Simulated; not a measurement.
# B6Ho3, a composed functional: a self-consistent calculation at fixed positions

Program: an electronic-structure code (development build), plane waves with its own PAW datasets. The cell is a slab in vacuum. It was generated, and needn't be a real material.

## Input

Lengths are in Å, energies in eV and positions fractional. Keys for the starting density, mixing and convergence are left out.

```yaml
crystal:
  lattice:
    - [3.342767, 0.0, 0.0]
    - [-1.688224, -4.728236, 0.0]
    - [0.0, 0.0, 22.23711075]
  atoms:
    - { symbol: B, position: [0.563846, 0.607954, 0.3822439] }
    - { symbol: B, position: [0.16755, 0.928858, 0.47549174] }
    - { symbol: B, position: [0.887959, 0.293576, 0.58938578] }
    - { symbol: B, position: [0.072496, 0.714579, 0.40255703] }
    - { symbol: B, position: [0.746844, 0.082595, 0.51262275] }
    - { symbol: B, position: [0.413154, 0.415381, 0.6177561] }
    - { symbol: Ho, position: [0.824745, 0.215944, 0.3875029] }
    - { symbol: Ho, position: [0.488899, 0.51909, 0.50539109] }
    - { symbol: Ho, position: [0.165509, 0.840733, 0.59344453] }
kpoints:
  mp_grid: { grid: [6, 4, 1], shift: [0.0, 0.5, 0.0] }
magnetization:
  spin_polarized: false
scf:
  occupations: { method: gaussian, width: 0.2763 }
  lower_state_search: "off"
hamiltonian:
  pseudopotentials: { kind: paw }
  xc:
    exchange: { pbe: { weight: 1.0, kappa: 1.033, mu: 0.1021 } }
    correlation: { pbe: { weight: 1.0, beta: 0.0417 } }
efield:
  axis: 3
  dipole_correction: true
basis:
  ecutwfc: 420
```

## Result

- Free energy: -34455.8242 eV per cell, -3828.4249 eV per atom (its zero depends on the PAW datasets)
- Energy extrapolated to zero smearing: -34454.8145 eV per cell
- Valence electrons: 81
- k-points at the start of the run: 12
- Spin: not polarised

Electrons near each atom are the smooth valence density's integral over a sphere (radii in Å: B 1.15, Ho 1.40). The spheres may overlap, only waves up to 11 Å⁻¹ are summed, and the values aren't ionic charges.

| Atom | Electrons |
|---|---|
| B 1 | 2.86 |
| B 2 | 2.74 |
| B 3 | 2.87 |
| B 4 | 2.99 |
| B 5 | 2.76 |
| B 6 | 2.68 |
| Ho 7 | 19.11 |
| Ho 8 | 19.23 |
| Ho 9 | 19.16 |

Long-wave Fourier components of the smooth valence density, as the integral over the cell of the density times exp(-iG·r), in electrons:

| h k l | d, Å | Re | Im |
|---|---|---|---|
| 0 0 1 | 22.237 | -69.1 | -1.61 |
| 0 0 2 | 11.119 | 39.4 | 0.49 |
| 0 0 3 | 7.412 | -6.30 | 3.90 |
| 0 0 4 | 5.559 | -15.8 | -9.42 |
| 0 1 0 | 4.728 | -5.19 | -0.05 |
| 0 1 1 | 4.625 | -8.01 | 0.55 |
| 0 1 -1 | 4.625 | 20.7 | -3.25 |
| 0 0 5 | 4.447 | 19.8 | 12.7 |
| 0 1 2 | 4.351 | 12.9 | 1.30 |
| 0 1 -2 | 4.351 | -31.9 | 7.67 |
| 0 1 3 | 3.986 | -7.09 | -3.51 |
| 0 1 -3 | 3.986 | 34.5 | -10.2 |
| 0 0 6 | 3.706 | -8.11 | -11.2 |
| 0 1 4 | 3.602 | -6.74 | 4.11 |

This state isn't known to be the ground state. Spin polarisation was switched off, and a magnetic state may lie much lower.
